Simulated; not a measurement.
# HF2Na, a composed functional: a self-consistent calculation at fixed positions

Program: an electronic-structure code (development build), plane waves with its own PAW datasets. The cell matches entry 1541847 of the Crystallography Open Database, at 1.048 times its volume per atom.

## Input

Lengths are in Å, energies in eV and positions fractional. Keys for the starting density, mixing and convergence are left out.

```yaml
crystal:
  lattice:
    - [1.764465, 3.056141, 0.0]
    - [-1.764465, 3.056141, 0.0]
    - [0.0, -2.037424, 4.655801]
  atoms:
    - { symbol: H, position: [0.5, 0.5, 0.5] }
    - { symbol: F, position: [0.4176, 0.4176, 0.2528] }
    - { symbol: F, position: [0.5824, 0.5824, 0.7472] }
    - { symbol: Na, position: [0.0, 0.0, 0.0] }
kpoints:
  mp_grid: { grid: [6, 6, 4], shift: [0.5, 0.5, 0.0] }
magnetization:
  spin_polarized: false
scf:
  occupations: { method: fermi_dirac, width: 0.014 }
  lower_state_search: "off"
hamiltonian:
  pseudopotentials: { kind: paw }
  xc: { exchange: { rpbe: 0.33, slater: 0.67 }, correlation: lda }
basis:
  ecutwfc: 420
```

## Result

- Free energy: -3101.9506 eV per cell, -775.4877 eV per atom (its zero depends on the PAW datasets)
- Energy extrapolated to zero smearing: -3101.9506 eV per cell
- Valence electrons: 24
- k-points at the start of the run: 45
- Spin: not polarised

Electrons near each atom are the smooth valence density's integral over a sphere (radii in Å: H 0.66, F 0.96, Na 1.40). The spheres may overlap, only waves up to 11 Å⁻¹ are summed, and the values aren't ionic charges.

| Atom | Electrons |
|---|---|
| H 1 | 0.88 |
| F 2 | 6.76 |
| F 3 | 6.76 |
| Na 4 | 8.34 |

Long-wave Fourier components of the smooth valence density, as its integral over the cell times exp(-iG·r), in electrons:

| h k l | d, Å | Re | Im |
|---|---|---|---|
| 0 0 1 | 4.656 | 6.77 | 0.00 |
| 0 1 0 | 2.986 | -3.36 | 0.00 |
| 1 1 -1 | 2.986 | -3.36 | 0.00 |
| 1 0 0 | 2.986 | -3.36 | 0.00 |
| 0 1 -1 | 2.800 | 12.3 | 0.00 |
| 1 1 0 | 2.800 | 12.3 | 0.00 |
| 1 0 -1 | 2.800 | 12.3 | 0.00 |
| 0 0 2 | 2.328 | -3.09 | 0.00 |
| 0 1 1 | 2.300 | 1.81 | 0.00 |
| 1 1 -2 | 2.300 | 1.81 | 0.00 |
| 1 0 1 | 2.300 | 1.81 | 0.00 |
| 0 1 -2 | 2.062 | 12.2 | 0.00 |
| 1 1 1 | 2.062 | 12.2 | 0.00 |
| 1 0 -2 | 2.062 | 12.2 | 0.00 |

This state isn't known to be the ground state.
